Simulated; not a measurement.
# Sn2Al2Sr3, HSE06: a self-consistent calculation at fixed positions

Program: an electronic-structure code (development build), plane waves with its own PAW datasets. The cell is strained, with displaced atoms. It was generated, and needn't be a real material.

## Input

Lengths are in Å, energies in eV and positions fractional. Keys for the starting density, mixing and convergence are left out.

```yaml
crystal:
  lattice:
    - [0.130025, -0.039654, 4.863394]
    - [4.296338, 0.03926, 0.117428]
    - [2.170182, 9.47457, -2.452367]
  atoms:
    - { symbol: Sn, position: [0.339453, 0.616392, 0.712935] }
    - { symbol: Sn, position: [0.629566, 0.342052, 0.295345] }
    - { symbol: Al, position: [0.420867, 0.078596, 0.862121] }
    - { symbol: Al, position: [0.573664, 0.916203, 0.130303] }
    - { symbol: Sr, position: [0.017756, 0.529275, 0.993971] }
    - { symbol: Sr, position: [0.154252, 0.84001, 0.353075] }
    - { symbol: Sr, position: [0.819825, 0.184475, 0.63976] }
kpoints:
  mp_grid: { grid: [2, 3, 1], shift: [0, 0, 0] }
magnetization:
  spin_polarized: false
scf:
  occupations: { method: fermi_dirac, width: 0.0331 }
hamiltonian:
  pseudopotentials: { kind: paw }
  xc: hse06
basis:
  ecutwfc: 420
```

## Result

The hybrid ran on the mesh above. Its free energy and density were then corrected to a 4×4×2 mesh, by adding the change that a PBE run showed between the two meshes.

- Free energy: -23775.6085 eV per cell, -3396.5155 eV per atom (its zero depends on the PAW datasets)
- Valence electrons: 64
- k-points at the start of the run: 4
- Spin: not polarised

Electrons near each atom are the smooth valence density's integral over a sphere (radii in Å: Sn 1.40, Al 1.40, Sr 1.40). The spheres may overlap, only waves up to 11 Å⁻¹ are summed, and the values aren't ionic charges.

| Atom | Electrons |
|---|---|
| Sn 1 | 12.54 |
| Sn 2 | 12.49 |
| Al 3 | 2.27 |
| Al 4 | 2.16 |
| Sr 5 | 8.03 |
| Sr 6 | 8.09 |
| Sr 7 | 8.09 |

Long-wave Fourier components of the smooth valence density, as its integral over the cell times exp(-iG·r), in electrons:

| h k l | d, Å | Re | Im |
|---|---|---|---|
| 0 0 1 | 9.433 | -5.46 | 0.34 |
| 1 0 -1 | 4.724 | -4.36 | -2.37 |
| 0 0 2 | 4.716 | -15.8 | 1.37 |
| 1 0 0 | 4.684 | -2.57 | -1.59 |
| 0 1 1 | 4.202 | -10.4 | -0.49 |
| 0 1 0 | 4.167 | -11.4 | -1.03 |
| 1 0 -2 | 3.877 | 11.8 | 1.22 |
| 1 0 1 | 3.812 | 11.9 | -0.38 |
| 0 1 2 | 3.576 | 2.43 | 2.39 |
| 0 1 -1 | 3.514 | 1.15 | 4.90 |
| 1 1 0 | 3.306 | 21.2 | 5.52 |
| 0 0 3 | 3.144 | 24.8 | 0.15 |
| 1 -1 -1 | 3.133 | 20.5 | 1.03 |
| 1 1 1 | 3.123 | -16.4 | -0.04 |

This state isn't known to be the ground state.
